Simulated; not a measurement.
# EuF3Rb, r2SCAN +U: a self-consistent calculation at fixed positions

Program: an electronic-structure code (development build), plane waves with its own PAW datasets. The cell is a known structure type with other elements put in, at an estimated volume. It was generated, and needn't be a real material.

## Input

Lengths are in Å, energies in eV and positions fractional. Keys for the starting density, mixing and convergence are left out.

```yaml
crystal:
  lattice:
    - [4.8955115, 0.0, 0.0]
    - [0.0, 4.8955115, 0.0]
    - [0.0, 0.0, 4.8955115]
  atoms:
    - { symbol: Eu, position: [0.0, 0.0, 0.0], spin: 7.0 }
    - { symbol: F, position: [0.5, 0.0, 0.0] }
    - { symbol: F, position: [0.0, 0.5, 0.0] }
    - { symbol: F, position: [0.0, 0.0, 0.5] }
    - { symbol: Rb, position: [0.5, 0.5, 0.5] }
kpoints:
  mp_grid: { grid: [4, 4, 4], shift: [0.0, 0.0, 0.0] }
magnetization:
  spin_polarized: true
scf:
  occupations: { method: fermi_dirac, width: 0.0313 }
hamiltonian:
  pseudopotentials: { kind: paw }
  xc: r2scan
  hubbard:
    projectors: all-electron-ortho-atomic
    sites: [{ species: Eu, l: f, u_eff: 3.63 }]
basis:
  ecutwfc: 500
```

## Result

- Free energy: -14496.1859 eV per cell, -2899.2372 eV per atom (its zero depends on the PAW datasets)
- Energy extrapolated to zero smearing: -14496.1859 eV per cell
- Valence electrons: 47
- k-points at the start of the run: 10
- Spin: collinear
- Total spin moment of the cell: about 7.0 μB

Electrons near each atom are the smooth valence density's integral over a sphere (radii in Å: Eu 1.40, F 0.96, Rb 1.40). The spheres may overlap, only waves up to 11 Å⁻¹ are summed, and the values aren't ionic charges. The spin moments are the program's own, from other spheres that don't overlap.

| Atom | Electrons | Spin moment, μB |
|---|---|---|
| Eu 1 | 14.88 | 6.78 |
| F 2 | 6.71 | -0.01 |
| F 3 | 6.71 | -0.01 |
| F 4 | 6.71 | -0.01 |
| Rb 5 | 7.42 | 0.00 |

Eigenvalues of the Hubbard occupation matrices (spin up; spin down):

- Eu 1 4f: 1.00 1.00 1.00 1.00 1.00 1.00 1.00; 0.00 0.00 0.00 0.00 0.00 0.00 0.00

Long-wave Fourier components of the smooth valence density, as its integral over the cell times exp(-iG·r), in electrons:

| h k l | d, Å | Re | Im |
|---|---|---|---|
| 0 0 1 | 4.896 | 13.5 | 0.00 |
| 0 1 0 | 4.896 | 13.5 | 0.00 |
| 1 0 0 | 4.896 | 13.5 | 0.00 |
| 0 1 1 | 3.462 | 9.93 | 0.00 |
| 0 1 -1 | 3.462 | 9.93 | 0.00 |
| 1 0 1 | 3.462 | 9.93 | 0.00 |
| 1 0 -1 | 3.462 | 9.93 | 0.00 |
| 1 1 0 | 3.462 | 9.93 | 0.00 |
| 1 -1 0 | 3.462 | 9.93 | 0.00 |
| 1 1 1 | 2.826 | -10.6 | 0.00 |
| 1 1 -1 | 2.826 | -10.6 | 0.00 |
| 1 -1 1 | 2.826 | -10.6 | 0.00 |
| 1 -1 -1 | 2.826 | -10.6 | 0.00 |
| 0 0 2 | 2.448 | 25.8 | 0.00 |

This state isn't known to be the ground state.
